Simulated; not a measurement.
# La3Mg3Tl3, PBE: a self-consistent calculation at fixed positions

Program: an electronic-structure code (development build), plane waves with its own PAW datasets. The cell is strained, with displaced atoms. It was generated, and needn't be a real material.

## Input

Lengths are in Å, energies in eV and positions fractional. Keys for the starting density, mixing and convergence are left out.

```yaml
crystal:
  lattice:
    - [7.695763, -0.033001, 0.010195]
    - [-3.876461, 6.685791, 0.024391]
    - [0.006235, 0.020825, 4.774807]
  atoms:
    - { symbol: La, position: [0.410996, 0.993775, 0.027382] }
    - { symbol: La, position: [0.546213, 0.565424, 0.011993] }
    - { symbol: La, position: [0.979016, 0.434569, 0.962516] }
    - { symbol: Mg, position: [0.771684, 0.016346, 0.492406] }
    - { symbol: Mg, position: [0.262564, 0.263658, 0.523786] }
    - { symbol: Mg, position: [0.010416, 0.757029, 0.505386] }
    - { symbol: Tl, position: [0.979411, 0.981925, 0.014029] }
    - { symbol: Tl, position: [0.644809, 0.323514, 0.50264] }
    - { symbol: Tl, position: [0.340013, 0.679017, 0.448499] }
kpoints:
  mp_grid: { grid: [3, 3, 4], shift: [0.0, 0.5, 0.5] }
magnetization:
  spin_polarized: false
scf:
  occupations: { method: fermi_dirac }
  lower_state_search: "off"
hamiltonian:
  pseudopotentials: { kind: paw }
  xc: pbe
basis:
  ecutwfc: 420
```

## Result

- Free energy: -58856.7504 eV per cell, -6539.6389 eV per atom (its zero depends on the PAW datasets)
- Energy extrapolated to zero smearing: -58856.7061 eV per cell
- Valence electrons: 102
- k-points at the start of the run: 18
- Spin: not polarised

Electrons near each atom are the smooth valence density's integral over a sphere (radii in Å: La 1.40, Mg 1.40, Tl 1.40). The spheres may overlap, only waves up to 11 Å⁻¹ are summed, and the values aren't ionic charges.

| Atom | Electrons |
|---|---|
| La 1 | 8.24 |
| La 2 | 8.24 |
| La 3 | 8.20 |
| Mg 4 | 8.91 |
| Mg 5 | 8.97 |
| Mg 6 | 8.94 |
| Tl 7 | 11.43 |
| Tl 8 | 11.53 |
| Tl 9 | 11.55 |

Long-wave Fourier components of the smooth valence density, as its integral over the cell times exp(-iG·r), in electrons:

| h k l | d, Å | Re | Im |
|---|---|---|---|
| 1 -1 0 | 6.691 | 2.30 | -1.27 |
| 0 1 0 | 6.669 | 2.70 | 0.79 |
| 1 0 0 | 6.641 | 0.67 | -0.81 |
| 0 0 1 | 4.775 | -13.9 | -2.86 |
| 0 1 1 | 3.898 | 8.39 | 0.40 |
| 1 -1 -1 | 3.890 | 2.14 | -0.57 |
| 1 0 1 | 3.889 | 4.04 | 4.45 |
| 1 -1 1 | 3.883 | 6.86 | 1.31 |
| 0 1 -1 | 3.866 | -0.37 | 4.23 |
| 1 0 -1 | 3.864 | 6.81 | -2.29 |
| 1 -2 0 | 3.864 | 11.5 | 6.62 |
| 2 -1 0 | 3.848 | 8.43 | -4.48 |
| 1 1 0 | 3.835 | 15.5 | 9.74 |
| 2 -2 0 | 3.345 | 3.01 | 2.97 |

This state isn't known to be the ground state.
